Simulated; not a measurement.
# F6CdTi, PBE with spin-orbit coupling: a self-consistent calculation at fixed positions

Program: an electronic-structure code (development build), plane waves with its own PAW datasets. The cell matches entry 1527894 of the Crystallography Open Database, at 0.985 times its volume per atom.

## Input

Lengths are in Å, energies in eV and positions fractional. Keys for the starting density, mixing and convergence are left out.

```yaml
crystal:
  lattice:
    - [5.333386, 0.0, 0.0]
    - [-2.666693, 4.618852, 0.0]
    - [-2.666693, 1.539617, 4.706514]
  atoms:
    - { symbol: F, position: [0.385, 0.96, 0.21] }
    - { symbol: F, position: [0.04, 0.215, 0.21] }
    - { symbol: F, position: [0.785, 0.615, 0.21] }
    - { symbol: F, position: [0.615, 0.04, 0.79] }
    - { symbol: F, position: [0.96, 0.785, 0.79] }
    - { symbol: F, position: [0.215, 0.385, 0.79] }
    - { symbol: Cd, position: [0.0, 0.0, 0.0] }
    - { symbol: Ti, position: [0.5, 0.5, 0.5], spin: 1, spin_axis: [-0.47414, 0.27374, 0.83682] }
kpoints:
  mp_grid: { grid: [4, 4, 4], shift: [0.0, 0.0, 0.0] }
magnetization:
  noncollinear: true
  spin_orbit: true
scf:
  occupations: { method: cold, width: 0.0181 }
hamiltonian:
  pseudopotentials: { kind: paw_fr }
  xc: pbe
basis:
  ecutwfc: 420
```

## Result

- Free energy: -15602.4898 eV per cell, -1950.3112 eV per atom (its zero depends on the PAW datasets)
- Energy extrapolated to zero smearing: -15602.4898 eV per cell
- Valence electrons: 74
- k-points at the start of the run: 36
- Spin: spinor wavefunctions
- Total spin moment of the cell: about (0.0, 0.0, 0.0) μB

Electrons near each atom are the smooth valence density's integral over a sphere (radii in Å: F 0.96, Cd 1.40, Ti 1.40). The spheres may overlap, only waves up to 11 Å⁻¹ are summed, and the values aren't ionic charges. The spin moments are the program's own, under a smooth weight round each atom that overlaps its neighbours', so an atom can show some of a neighbour's spin and they needn't add up to the total.

| Atom | Electrons | Spin moment (x, y, z), μB |
|---|---|---|
| F 1 | 6.71 | 0.05, -0.03, -0.10 |
| F 2 | 6.70 | 0.05, -0.03, -0.10 |
| F 3 | 6.70 | 0.05, -0.03, -0.10 |
| F 4 | 6.71 | 0.05, -0.03, -0.10 |
| F 5 | 6.70 | 0.05, -0.03, -0.10 |
| F 6 | 6.70 | 0.05, -0.03, -0.10 |
| Cd 7 | 20.38 | 0.14, -0.09, -0.31 |
| Ti 8 | 10.01 | -0.33, 0.22, 0.71 |

Long-wave Fourier components of the smooth valence density, as its integral over the cell times exp(-iG·r), in electrons:

| h k l | d, Å | Re | Im |
|---|---|---|---|
| 0 0 1 | 4.707 | 16.9 | 0.00 |
| 0 1 0 | 4.390 | 12.8 | 0.00 |
| 1 0 0 | 4.390 | 12.8 | 0.00 |
| 1 -1 -1 | 4.390 | 12.8 | 0.00 |
| 0 1 1 | 3.865 | 23.9 | 0.00 |
| 1 -1 0 | 3.865 | 23.9 | 0.00 |
| 1 0 -1 | 3.865 | 24.0 | 0.00 |
| 0 1 -1 | 2.805 | 21.3 | 0.00 |
| 1 0 1 | 2.805 | 21.3 | 0.00 |
| 1 -1 -2 | 2.805 | 21.3 | 0.00 |
| 1 1 0 | 2.667 | 4.48 | 0.00 |
| 1 -2 -1 | 2.667 | 4.48 | 0.00 |
| 2 -1 -1 | 2.667 | 4.47 | 0.00 |
| 0 1 2 | 2.409 | 1.38 | 0.00 |

This state isn't known to be the ground state.
